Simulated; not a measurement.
# Y8Sb6, a composed functional: a self-consistent calculation at fixed positions

Program: an electronic-structure code (development build), plane waves with its own PAW datasets. The cell is strained, with displaced atoms. It was generated, and needn't be a real material.

## Input

Lengths are in Å, energies in eV and positions fractional. Keys for the starting density, mixing and convergence are left out.

```yaml
crystal:
  lattice:
    - [-4.410828, 4.497183, 4.594933]
    - [4.434524, -4.552008, 4.673454]
    - [4.518075, 4.659255, -4.649758]
  atoms:
    - { symbol: "Y", position: [0.134637, 0.114735, 0.129796] }
    - { symbol: "Y", position: [0.876526, 0.538528, 0.018127] }
    - { symbol: "Y", position: [0.464789, 0.002572, 0.324453] }
    - { symbol: "Y", position: [0.98271, 0.8686, 0.519641] }
    - { symbol: "Y", position: [0.332621, 0.475915, 0.987307] }
    - { symbol: "Y", position: [0.652309, 0.64905, 0.668819] }
    - { symbol: "Y", position: [0.016319, 0.388103, 0.504731] }
    - { symbol: "Y", position: [0.50572, 0.029611, 0.866944] }
    - { symbol: Sb, position: [0.247852, 0.631417, 0.367351] }
    - { symbol: Sb, position: [0.408194, 0.273, 0.627732] }
    - { symbol: Sb, position: [0.719943, 0.836834, 0.110404] }
    - { symbol: Sb, position: [0.147247, 0.75238, 0.8645] }
    - { symbol: Sb, position: [0.605556, 0.372862, 0.2218] }
    - { symbol: Sb, position: [0.917868, 0.173523, 0.783299] }
kpoints:
  mp_grid: { grid: [3, 3, 3], shift: [0.0, 0.0, 0.5] }
magnetization:
  spin_polarized: false
scf:
  occupations: { method: fermi_dirac, width: 0.1102 }
  lower_state_search: "off"
hamiltonian:
  pseudopotentials: { kind: paw }
  xc: { exchange: rpw86, correlation: pbe }
basis:
  ecutwfc: 420
```

## Result

- Free energy: -70316.6466 eV per cell, -5022.6176 eV per atom (its zero depends on the PAW datasets)
- Energy extrapolated to zero smearing: -70316.3835 eV per cell
- Valence electrons: 178
- k-points at the start of the run: 14
- Spin: not polarised

Electrons near each atom are the smooth valence density's integral over a sphere (radii in Å: Y 1.40, Sb 1.40). The spheres may overlap, only waves up to 11 Å⁻¹ are summed, and the values aren't ionic charges.

| Atom | Electrons |
|---|---|
| Y 1 | 8.97 |
| Y 2 | 9.00 |
| Y 3 | 8.96 |
| Y 4 | 8.91 |
| Y 5 | 9.04 |
| Y 6 | 8.95 |
| Y 7 | 8.92 |
| Y 8 | 8.95 |
| Sb 9 | 13.31 |
| Sb 10 | 13.36 |
| Sb 11 | 13.33 |
| Sb 12 | 13.43 |
| Sb 13 | 13.37 |
| Sb 14 | 13.37 |

Long-wave Fourier components of the smooth valence density, as its integral over the cell times exp(-iG·r), in electrons:

| h k l | d, Å | Re | Im |
|---|---|---|---|
| 0 1 -1 | 6.552 | -1.45 | 1.39 |
| 0 0 1 | 6.477 | 9.72 | 2.16 |
| 1 0 0 | 6.474 | -1.43 | -5.89 |
| 0 1 0 | 6.456 | -6.03 | 1.06 |
| 1 0 -1 | 6.421 | -1.03 | -2.52 |
| 1 -1 0 | 6.325 | 0.95 | -5.12 |
| 1 1 -1 | 4.634 | -2.93 | -7.44 |
| 1 -1 1 | 4.577 | -1.16 | 2.41 |
| 1 -1 -1 | 4.475 | 3.77 | -0.45 |
| 1 1 -2 | 3.777 | -10.5 | -10.1 |
| 0 1 -2 | 3.772 | 3.65 | 10.7 |
| 1 1 0 | 3.761 | 1.49 | 14.1 |
| 0 2 -1 | 3.760 | -5.80 | 16.4 |
| 1 0 1 | 3.749 | 2.71 | 20.7 |

This state isn't known to be the ground state.
